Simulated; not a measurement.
# Y5Ag6Mg6, r2SCAN: a self-consistent calculation at fixed positions

Program: an electronic-structure code (development build), plane waves with its own PAW datasets. The cell is a crystal's, with a point defect. It was generated, and needn't be a real material.

## Input

Lengths are in Å, energies in eV and positions fractional. Keys for the starting density, mixing and convergence are left out.

```yaml
crystal:
  lattice:
    - [3.760676, 6.455729, -0.335681]
    - [-3.85883, 6.512398, -0.096597]
    - [-0.258277, -0.269611, 8.129651]
  atoms:
    - { symbol: "Y", position: [0.576052, 0.410325, 0.267891] }
    - { symbol: "Y", position: [0.604822, 0.414306, 0.768199] }
    - { symbol: "Y", position: [0.422926, 0.997091, 0.250657] }
    - { symbol: "Y", position: [0.400616, 0.006127, 0.762995] }
    - { symbol: "Y", position: [0.006614, 0.592237, 0.738178] }
    - { symbol: Ag, position: [0.312255, 0.345525, 0.01629] }
    - { symbol: Ag, position: [0.316057, 0.342809, 0.496286] }
    - { symbol: Ag, position: [0.679911, 0.648975, 0.016056] }
    - { symbol: Ag, position: [0.672994, 0.651694, 0.495018] }
    - { symbol: Ag, position: [0.999003, 0.002789, 0.265273] }
    - { symbol: Ag, position: [0.999433, 0.005063, 0.729942] }
    - { symbol: Mg, position: [0.267277, 0.764438, 0.996381] }
    - { symbol: Mg, position: [0.268185, 0.749146, 0.489072] }
    - { symbol: Mg, position: [0.745876, 0.993282, 0.999004] }
    - { symbol: Mg, position: [0.777981, 0.999764, 0.502851] }
    - { symbol: Mg, position: [0.989362, 0.271218, 0.998038] }
    - { symbol: Mg, position: [0.97814, 0.249584, 0.512299] }
kpoints:
  mp_grid: { grid: [3, 3, 3], shift: [0.5, 0.0, 0.5] }
magnetization:
  spin_polarized: false
scf:
  occupations: { method: fermi_dirac }
  lower_state_search: "off"
hamiltonian:
  pseudopotentials: { kind: paw }
  xc: r2scan
basis:
  ecutwfc: 500
```

## Result

- Free energy: -76482.2213 eV per cell, -4498.9542 eV per atom (its zero depends on the PAW datasets)
- Energy extrapolated to zero smearing: -76482.0262 eV per cell
- Valence electrons: 229
- k-points at the start of the run: 14
- Spin: not polarised

Electrons near each atom are the smooth valence density's integral over a sphere (radii in Å: Y 1.40, Ag 1.40, Mg 1.40). The spheres may overlap, only waves up to 11 Å⁻¹ are summed, and the values aren't ionic charges.

| Atom | Electrons |
|---|---|
| Y 1 | 8.84 |
| Y 2 | 8.79 |
| Y 3 | 8.79 |
| Y 4 | 8.78 |
| Y 5 | 8.80 |
| Ag 6 | 18.18 |
| Ag 7 | 18.13 |
| Ag 8 | 18.20 |
| Ag 9 | 18.22 |
| Ag 10 | 18.21 |
| Ag 11 | 18.32 |
| Mg 12 | 8.99 |
| Mg 13 | 9.05 |
| Mg 14 | 8.94 |
| Mg 15 | 9.15 |
| Mg 16 | 9.02 |
| Mg 17 | 9.13 |

Long-wave Fourier components of the smooth valence density, as the integral over the cell of the density times exp(-iG·r), in electrons:

| h k l | d, Å | Re | Im |
|---|---|---|---|
| 0 0 1 | 8.104 | -4.05 | 5.54 |
| 0 1 0 | 6.611 | 7.77 | -5.84 |
| 1 0 0 | 6.507 | 1.51 | 0.96 |
| 1 1 0 | 6.473 | 14.4 | -9.57 |
| 1 0 -1 | 5.308 | -4.73 | -12.8 |
| 1 1 -1 | 5.232 | -6.25 | 3.02 |
| 0 1 1 | 5.177 | -5.90 | -4.17 |
| 0 1 -1 | 5.070 | -0.62 | 4.40 |
| 1 1 1 | 4.899 | -9.66 | -5.72 |
| 1 0 1 | 4.868 | -5.69 | 11.1 |
| 0 0 2 | 4.052 | 44.0 | -1.78 |
| 1 -1 0 | 3.804 | 58.8 | 11.5 |
| 1 2 0 | 3.783 | 55.1 | 14.2 |
| 2 1 0 | 3.724 | 59.3 | -1.90 |

This state isn't known to be the ground state.
